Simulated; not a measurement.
# NbCl6K2, a composed functional: a self-consistent calculation at fixed positions

Program: an electronic-structure code (development build), plane waves with its own PAW datasets. The cell is a known structure type with other elements put in, at an estimated volume. It was generated, and needn't be a real material.

## Input

Lengths are in Å, energies in eV and positions fractional. Keys for the starting density, mixing and convergence are left out.

```yaml
crystal:
  lattice:
    - [0.0, 5.00469921, 5.00469921]
    - [5.00469921, 0.0, 5.00469921]
    - [5.00469921, 5.00469921, 0.0]
  atoms:
    - { symbol: Nb, position: [0.0, 0.0, 0.0] }
    - { symbol: Cl, position: [0.7601, 0.2399, 0.7601] }
    - { symbol: Cl, position: [0.7601, 0.2399, 0.2399] }
    - { symbol: Cl, position: [0.2399, 0.7601, 0.2399] }
    - { symbol: Cl, position: [0.2399, 0.7601, 0.7601] }
    - { symbol: Cl, position: [0.7601, 0.7601, 0.2399] }
    - { symbol: Cl, position: [0.2399, 0.2399, 0.7601] }
    - { symbol: K, position: [0.75, 0.75, 0.75] }
    - { symbol: K, position: [0.25, 0.25, 0.25] }
kpoints:
  mp_grid: { grid: [3, 3, 3], shift: [0.0, 0.0, 0.0] }
magnetization:
  spin_polarized: false
scf:
  occupations: { method: fermi_dirac, width: 0.141 }
  lower_state_search: "off"
hamiltonian:
  pseudopotentials: { kind: paw }
  xc:
    exchange: { pbe: { weight: 1.0, kappa: 0.687, mu: 0.1217 } }
    correlation: { pbe: { weight: 1.0, beta: 0.0425 } }
basis:
  ecutwfc: 420
```

## Result

- Free energy: -13904.3978 eV per cell, -1544.9331 eV per atom (its zero depends on the PAW datasets)
- Energy extrapolated to zero smearing: -13904.2320 eV per cell
- Valence electrons: 73
- k-points at the start of the run: 4
- Spin: not polarised

Electrons near each atom are the smooth valence density's integral over a sphere (radii in Å: Nb 1.40, Cl 1.28, K 1.40). The spheres may overlap, only waves up to 11 Å⁻¹ are summed, and the values aren't ionic charges.

| Atom | Electrons |
|---|---|
| Nb 1 | 11.37 |
| Cl 2 | 6.23 |
| Cl 3 | 6.23 |
| Cl 4 | 6.23 |
| Cl 5 | 6.23 |
| Cl 6 | 6.23 |
| Cl 7 | 6.23 |
| K 8 | 7.77 |
| K 9 | 7.77 |

Long-wave Fourier components of the smooth valence density, as its integral over the cell times exp(-iG·r), in electrons:

| h k l | d, Å | Re | Im |
|---|---|---|---|
| 0 0 1 | 5.779 | 12.7 | 0.00 |
| 0 1 0 | 5.779 | 12.7 | 0.00 |
| 1 0 0 | 5.779 | 12.7 | 0.00 |
| 1 1 1 | 5.779 | 12.7 | 0.00 |
| 0 1 1 | 5.005 | 7.10 | 0.00 |
| 1 0 1 | 5.005 | 7.10 | 0.00 |
| 1 1 0 | 5.005 | 7.10 | 0.00 |
| 0 1 -1 | 3.539 | 10.8 | 0.00 |
| 1 0 -1 | 3.539 | 10.8 | 0.00 |
| 1 1 2 | 3.539 | 10.8 | 0.00 |
| 1 2 1 | 3.539 | 10.8 | 0.00 |
| 1 -1 0 | 3.539 | 10.8 | 0.00 |
| 2 1 1 | 3.539 | 10.8 | 0.00 |
| 0 1 2 | 3.018 | 6.23 | 0.00 |

This state isn't known to be the ground state.
